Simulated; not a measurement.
# Ge2PrRu2, PBE: a self-consistent calculation at fixed positions

Program: an electronic-structure code (development build), plane waves with its own PAW datasets. The cell is a known structure type with other elements put in, then strained and with its atoms displaced. It was generated, and needn't be a real material.

## Input

Lengths are in Å, energies in eV and positions fractional. Keys for the starting density, mixing and convergence are left out.

```yaml
crystal:
  lattice:
    - [0.117708, 4.285908, -0.022009]
    - [4.156519, 0.117708, -0.113933]
    - [2.278267, 2.229076, -5.379787]
  atoms:
    - { symbol: Ge, position: [0.385133, 0.346995, 0.257633] }
    - { symbol: Ge, position: [0.642904, 0.63953, 0.733211] }
    - { symbol: Pr, position: [0.025345, 0.987576, 0.00028] }
    - { symbol: Ru, position: [0.767345, 0.259819, 0.491311] }
    - { symbol: Ru, position: [0.246259, 0.761223, 0.498509] }
kpoints:
  mp_grid: { grid: [5, 5, 4], shift: [0.5, 0.5, 0.5] }
magnetization:
  spin_polarized: false
scf:
  occupations: { method: fermi_dirac, width: 0.0415 }
  lower_state_search: "off"
hamiltonian:
  pseudopotentials: { kind: paw }
  xc: pbe
basis:
  ecutwfc: 420
```

## Result

- Free energy: -27283.8809 eV per cell, -5456.7762 eV per atom (its zero depends on the PAW datasets)
- Energy extrapolated to zero smearing: -27283.8320 eV per cell
- Valence electrons: 73
- k-points at the start of the run: 50
- Spin: not polarised

Electrons near each atom are the smooth valence density's integral over a sphere (radii in Å: Ge 1.40, Pr 1.40, Ru 1.40). The spheres may overlap, only waves up to 11 Å⁻¹ are summed, and the values aren't ionic charges.

| Atom | Electrons |
|---|---|
| Ge 1 | 13.42 |
| Ge 2 | 13.36 |
| Pr 3 | 10.34 |
| Ru 4 | 15.27 |
| Ru 5 | 15.31 |

Long-wave Fourier components of the smooth valence density, as its integral over the cell times exp(-iG·r), in electrons:

| h k l | d, Å | Re | Im |
|---|---|---|---|
| 0 0 1 | 5.306 | -19.3 | -0.94 |
| 1 0 1 | 3.981 | -8.22 | -0.36 |
| 1 0 0 | 3.959 | -6.03 | 0.04 |
| 0 1 1 | 3.935 | -9.46 | -0.56 |
| 0 1 0 | 3.795 | -5.69 | 0.02 |
| 1 1 1 | 3.065 | 5.56 | 0.72 |
| 1 -1 0 | 2.900 | 5.13 | -4.17 |
| 0 1 2 | 2.765 | 19.0 | 1.69 |
| 1 0 2 | 2.737 | 19.6 | -1.23 |
| 1 0 -1 | 2.716 | 17.2 | -2.28 |
| 1 1 2 | 2.707 | 22.2 | -1.19 |
| 0 0 2 | 2.653 | 3.63 | 0.04 |
| 0 1 -1 | 2.623 | 19.6 | 0.54 |
| 1 1 0 | 2.603 | 18.1 | -2.05 |

This state isn't known to be the ground state.
